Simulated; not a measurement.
# Ga14K2, LDA: a self-consistent calculation at fixed positions

Program: an electronic-structure code (development build), plane waves with its own PAW datasets. The cell is a known structure type with other elements put in, at an estimated volume. It was generated, and needn't be a real material.

## Input

Lengths are in Å, energies in eV and positions fractional. Keys for the starting density, mixing and convergence are left out.

```yaml
crystal:
  lattice:
    - [6.400913, 0.0, 0.0]
    - [-3.200456, 5.543355, 0.0]
    - [-3.200456, 1.847785, 9.361257]
  atoms:
    - { symbol: Ga, position: [0.4602, 0.5398, 0.3806] }
    - { symbol: Ga, position: [0.5398, 0.4602, 0.6194] }
    - { symbol: Ga, position: [0.2174, 0.7826, 0.2322] }
    - { symbol: Ga, position: [0.2174, 0.2026, 0.2322] }
    - { symbol: Ga, position: [0.7974, 0.7826, 0.2322] }
    - { symbol: Ga, position: [0.7826, 0.2174, 0.7678] }
    - { symbol: Ga, position: [0.2026, 0.2174, 0.7678] }
    - { symbol: Ga, position: [0.7826, 0.7974, 0.7678] }
    - { symbol: Ga, position: [0.8118, 0.1882, 0.0504] }
    - { symbol: Ga, position: [0.8118, 0.5732, 0.0504] }
    - { symbol: Ga, position: [0.4268, 0.1882, 0.0504] }
    - { symbol: Ga, position: [0.1882, 0.8118, 0.9496] }
    - { symbol: Ga, position: [0.5732, 0.8118, 0.9496] }
    - { symbol: Ga, position: [0.1882, 0.4268, 0.9496] }
    - { symbol: K, position: [0.8047, 0.1953, 0.4141] }
    - { symbol: K, position: [0.1953, 0.8047, 0.5859] }
kpoints:
  mp_grid: { grid: [4, 4, 2], shift: [0.5, 0.5, 0.0] }
magnetization:
  spin_polarized: false
scf:
  occupations: { method: fermi_dirac }
  lower_state_search: "off"
hamiltonian:
  pseudopotentials: { kind: paw }
  xc: lda
basis:
  ecutwfc: 420
```

## Result

- Free energy: -54891.6670 eV per cell, -3430.7292 eV per atom (its zero depends on the PAW datasets)
- Energy extrapolated to zero smearing: -54891.6222 eV per cell
- Valence electrons: 200
- k-points at the start of the run: 12
- Spin: not polarised

Electrons near each atom are the smooth valence density's integral over a sphere (radii in Å: Ga 1.40, K 1.40). The spheres may overlap, only waves up to 11 Å⁻¹ are summed, and the values aren't ionic charges.

| Atom | Electrons |
|---|---|
| Ga 1 | 12.24 |
| Ga 2 | 12.24 |
| Ga 3 | 12.12 |
| Ga 4 | 12.12 |
| Ga 5 | 12.12 |
| Ga 6 | 12.12 |
| Ga 7 | 12.12 |
| Ga 8 | 12.12 |
| Ga 9 | 12.35 |
| Ga 10 | 12.34 |
| Ga 11 | 12.34 |
| Ga 12 | 12.35 |
| Ga 13 | 12.34 |
| Ga 14 | 12.34 |
| K 15 | 7.86 |
| K 16 | 7.86 |

Long-wave Fourier components of the smooth valence density, as its integral over the cell times exp(-iG·r), in electrons:

| h k l | d, Å | Re | Im |
|---|---|---|---|
| 0 0 1 | 9.361 | 46.7 | 0.00 |
| 0 1 0 | 5.438 | -4.55 | 0.00 |
| 1 -1 -1 | 5.438 | -4.57 | 0.00 |
| 1 0 0 | 5.438 | -4.55 | 0.00 |
| 0 1 1 | 5.156 | 20.4 | 0.00 |
| 1 0 -1 | 5.156 | 20.4 | 0.00 |
| 1 -1 0 | 5.156 | 20.4 | 0.00 |
| 0 0 2 | 4.681 | -3.45 | 0.00 |
| 0 1 -1 | 4.351 | 1.04 | 0.00 |
| 1 -1 -2 | 4.351 | 1.03 | 0.00 |
| 1 0 1 | 4.351 | 1.04 | 0.00 |
| 1 0 -2 | 3.945 | -23.5 | 0.00 |
| 1 -1 1 | 3.945 | -23.5 | 0.00 |
| 0 1 2 | 3.945 | -23.5 | 0.00 |

This state isn't known to be the ground state.
